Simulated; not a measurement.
# Ti4C2S2, PBE0: a self-consistent calculation at fixed positions

Program: an electronic-structure code (development build), plane waves with its own PAW datasets. The cell matches entry 9008971 of the Crystallography Open Database, at 1.036 times its volume per atom.

## Input

Lengths are in Å, energies in eV and positions fractional. Keys for the starting density, mixing and convergence are left out.

```yaml
crystal:
  lattice:
    - [1.623748, 2.812412, 0.0]
    - [-1.623748, 2.812412, 0.0]
    - [0.0, 0.0, 11.330826]
  atoms:
    - { symbol: Ti, position: [0.33333, 0.33334, 0.099] }
    - { symbol: Ti, position: [0.66666, 0.66667, 0.599] }
    - { symbol: Ti, position: [0.33333, 0.33334, 0.401] }
    - { symbol: Ti, position: [0.66667, 0.66667, 0.901] }
    - { symbol: C, position: [0.0, 0.0, 0.0] }
    - { symbol: C, position: [0.0, 0.0, 0.5] }
    - { symbol: S, position: [0.66667, 0.66666, 0.25] }
    - { symbol: S, position: [0.33334, 0.33333, 0.75] }
kpoints:
  mp_grid: { grid: [4, 4, 1], shift: [0, 0, 0] }
magnetization:
  spin_polarized: false
scf:
  occupations: { method: fermi_dirac }
hamiltonian:
  pseudopotentials: { kind: paw }
  xc: pbe0
basis:
  ecutwfc: 420
```

## Result

The hybrid ran on the mesh above. Its free energy and density were then corrected to a 6×6×2 mesh, by adding the change that a PBE run showed between the two meshes.

- Free energy: -12315.3116 eV per cell, -1539.4140 eV per atom (its zero depends on the PAW datasets)
- Valence electrons: 68
- k-points at the start of the run: 4
- Spin: not polarised

Electrons near each atom are the smooth valence density's integral over a sphere (radii in Å: Ti 1.40, C 1.06, S 1.32). The spheres may overlap, only waves up to 11 Å⁻¹ are summed, and the values aren't ionic charges.

| Atom | Electrons |
|---|---|
| Ti 1 | 11.15 |
| Ti 2 | 11.15 |
| Ti 3 | 11.15 |
| Ti 4 | 11.15 |
| C 5 | 3.90 |
| C 6 | 3.90 |
| S 7 | 5.59 |
| S 8 | 5.59 |

Long-wave Fourier components of the smooth valence density, as its integral over the cell times exp(-iG·r), in electrons:

| h k l | d, Å | Re | Im |
|---|---|---|---|
| 0 0 2 | 5.665 | 10.6 | 0.00 |
| 0 0 4 | 2.833 | -12.4 | 0.00 |
| 0 1 0 | 2.812 | -11.5 | 0.00 |
| 1 0 0 | 2.812 | -11.5 | 0.00 |
| 1 1 0 | 2.812 | -11.5 | 0.00 |
| 0 1 1 | 2.730 | -9.61 | 0.00 |
| 0 1 -1 | 2.730 | 9.61 | 0.00 |
| 1 0 1 | 2.730 | -9.61 | 0.00 |
| 1 0 -1 | 2.730 | 9.61 | 0.00 |
| 1 1 1 | 2.730 | 9.61 | 0.00 |
| 1 1 -1 | 2.730 | -9.61 | 0.00 |
| 0 1 2 | 2.519 | 1.66 | 0.00 |
| 0 1 -2 | 2.519 | 1.66 | 0.00 |
| 1 0 2 | 2.519 | 1.66 | 0.00 |

This state isn't known to be the ground state.
